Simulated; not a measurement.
# Ir6Sn5B2, a composed functional: a self-consistent calculation at fixed positions

Program: an electronic-structure code (development build), plane waves with its own PAW datasets. The cell is a slab in vacuum. It was generated, and needn't be a real material.

## Input

Lengths are in Å, energies in eV and positions fractional. Keys for the starting density, mixing and convergence are left out.

```yaml
crystal:
  lattice:
    - [5.89099, 0.0, 0.0]
    - [0.184939, -6.550982, 0.0]
    - [0.0, 0.0, 15.453675]
  atoms:
    - { symbol: Ir, position: [0.273946, 0.631794, 0.277608] }
    - { symbol: Ir, position: [0.766838, 0.636056, 0.096076] }
    - { symbol: Ir, position: [0.260348, 0.014581, 0.184673] }
    - { symbol: Ir, position: [0.761687, 0.629821, 0.288503] }
    - { symbol: Ir, position: [0.250867, 0.629246, 0.097334] }
    - { symbol: Ir, position: [0.762113, 0.994218, 0.182768] }
    - { symbol: Sn, position: [0.516362, 0.265569, 0.302395] }
    - { symbol: Sn, position: [0.514235, 0.250005, 0.065878] }
    - { symbol: Sn, position: [0.00161, 0.350412, 0.190318] }
    - { symbol: Sn, position: [0.992669, 0.943207, 0.037189] }
    - { symbol: Sn, position: [0.021879, 0.969021, 0.336526] }
    - { symbol: B, position: [0.004363, 0.75806, 0.180933] }
    - { symbol: B, position: [0.495888, 0.750502, 0.187043] }
kpoints:
  mp_grid: { grid: [3, 3, 1], shift: [0.5, 0.0, 0.0] }
magnetization:
  spin_polarized: false
scf:
  occupations: { method: fermi_dirac }
  lower_state_search: "off"
hamiltonian:
  pseudopotentials: { kind: paw }
  xc: { exchange: { rpbe: 0.26, pbe: 0.74 }, correlation: pbesol }
basis:
  ecutwfc: 420
```

## Result

- Free energy: -102214.3031 eV per cell, -7862.6387 eV per atom (its zero depends on the PAW datasets)
- Energy extrapolated to zero smearing: -102214.1531 eV per cell
- Valence electrons: 178
- k-points at the start of the run: 5
- Spin: not polarised

Electrons near each atom are the smooth valence density's integral over a sphere (radii in Å: Ir 1.40, Sn 1.40, B 1.15). The spheres may overlap, only waves up to 11 Å⁻¹ are summed, and the values aren't ionic charges.

| Atom | Electrons |
|---|---|
| Ir 1 | 16.04 |
| Ir 2 | 16.12 |
| Ir 3 | 16.15 |
| Ir 4 | 15.88 |
| Ir 5 | 16.10 |
| Ir 6 | 16.25 |
| Sn 7 | 12.16 |
| Sn 8 | 12.13 |
| Sn 9 | 12.40 |
| Sn 10 | 12.38 |
| Sn 11 | 12.23 |
| B 12 | 3.39 |
| B 13 | 3.17 |

Long-wave Fourier components of the smooth valence density, as its integral over the cell times exp(-iG·r), in electrons:

| h k l | d, Å | Re | Im |
|---|---|---|---|
| 0 0 1 | 15.454 | 55.5 | -133 |
| 0 0 2 | 7.727 | -47.4 | -48.3 |
| 0 1 0 | 6.551 | 4.23 | 21.2 |
| 0 1 1 | 6.031 | 17.8 | 6.45 |
| 0 1 -1 | 6.031 | -12.9 | 8.38 |
| 1 0 0 | 5.889 | 12.4 | 0.98 |
| 1 0 1 | 5.503 | 3.99 | -6.59 |
| 1 0 -1 | 5.503 | 4.43 | 8.53 |
| 0 0 3 | 5.151 | 1.06 | -1.71 |
| 0 1 2 | 4.997 | 7.99 | -5.53 |
| 0 1 -2 | 4.997 | -4.15 | -1.57 |
| 1 0 2 | 4.684 | -0.68 | -0.97 |
| 1 0 -2 | 4.684 | -0.17 | 5.25 |
| 1 1 0 | 4.442 | 15.1 | 17.7 |

This state isn't known to be the ground state.
